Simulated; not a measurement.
# GeCu3, PBE: a self-consistent calculation at fixed positions

Program: an electronic-structure code (development build), plane waves with its own PAW datasets. The cell is a known structure type with other elements put in, at an estimated volume. It was generated, and needn't be a real material.

## Input

Lengths are in Å, energies in eV and positions fractional. Keys for the starting density, mixing and convergence are left out.

```yaml
crystal:
  lattice:
    - [4.033158, 0.0, 0.0]
    - [0.0, 4.033158, 0.0]
    - [0.0, 0.0, 4.033158]
  atoms:
    - { symbol: Ge, position: [0.0, 0.0, 0.0] }
    - { symbol: Cu, position: [0.5, 0.0, 0.0] }
    - { symbol: Cu, position: [0.0, 0.5, 0.0] }
    - { symbol: Cu, position: [0.0, 0.0, 0.5] }
kpoints:
  mp_grid: { grid: [5, 5, 5], shift: [0.5, 0.5, 0.5] }
magnetization:
  spin_polarized: false
scf:
  occupations: { method: fermi_dirac }
  lower_state_search: "off"
hamiltonian:
  pseudopotentials: { kind: paw }
  xc: pbe
basis:
  ecutwfc: 420
```

## Result

- Free energy: -24164.4387 eV per cell, -6041.1097 eV per atom (its zero depends on the PAW datasets)
- Energy extrapolated to zero smearing: -24164.4064 eV per cell
- Valence electrons: 71
- k-points at the start of the run: 10
- Spin: not polarised

Electrons near each atom are the smooth valence density's integral over a sphere (radii in Å: Ge 1.40, Cu 1.40). The spheres may overlap, only waves up to 11 Å⁻¹ are summed, and the values aren't ionic charges.

| Atom | Electrons |
|---|---|
| Ge 1 | 15.49 |
| Cu 2 | 19.07 |
| Cu 3 | 19.07 |
| Cu 4 | 19.07 |

Long-wave Fourier components of the smooth valence density, as the integral over the cell of the density times exp(-iG·r), in electrons:

| h k l | d, Å | Re | Im |
|---|---|---|---|
| 0 0 1 | 4.033 | 27.4 | 0.00 |
| 0 1 0 | 4.033 | 27.4 | 0.00 |
| 1 0 0 | 4.033 | 27.4 | 0.00 |
| 0 1 1 | 2.852 | -4.71 | 0.00 |
| 0 1 -1 | 2.852 | -4.71 | 0.00 |
| 1 0 1 | 2.852 | -4.71 | 0.00 |
| 1 0 -1 | 2.852 | -4.71 | 0.00 |
| 1 1 0 | 2.852 | -4.71 | 0.00 |
| 1 -1 0 | 2.852 | -4.71 | 0.00 |
| 1 1 1 | 2.329 | -29.8 | 0.00 |
| 1 1 -1 | 2.329 | -29.8 | 0.00 |
| 1 -1 1 | 2.329 | -29.8 | 0.00 |
| 1 -1 -1 | 2.329 | -29.8 | 0.00 |
| 0 0 2 | 2.017 | 41.6 | 0.00 |

This state isn't known to be the ground state.
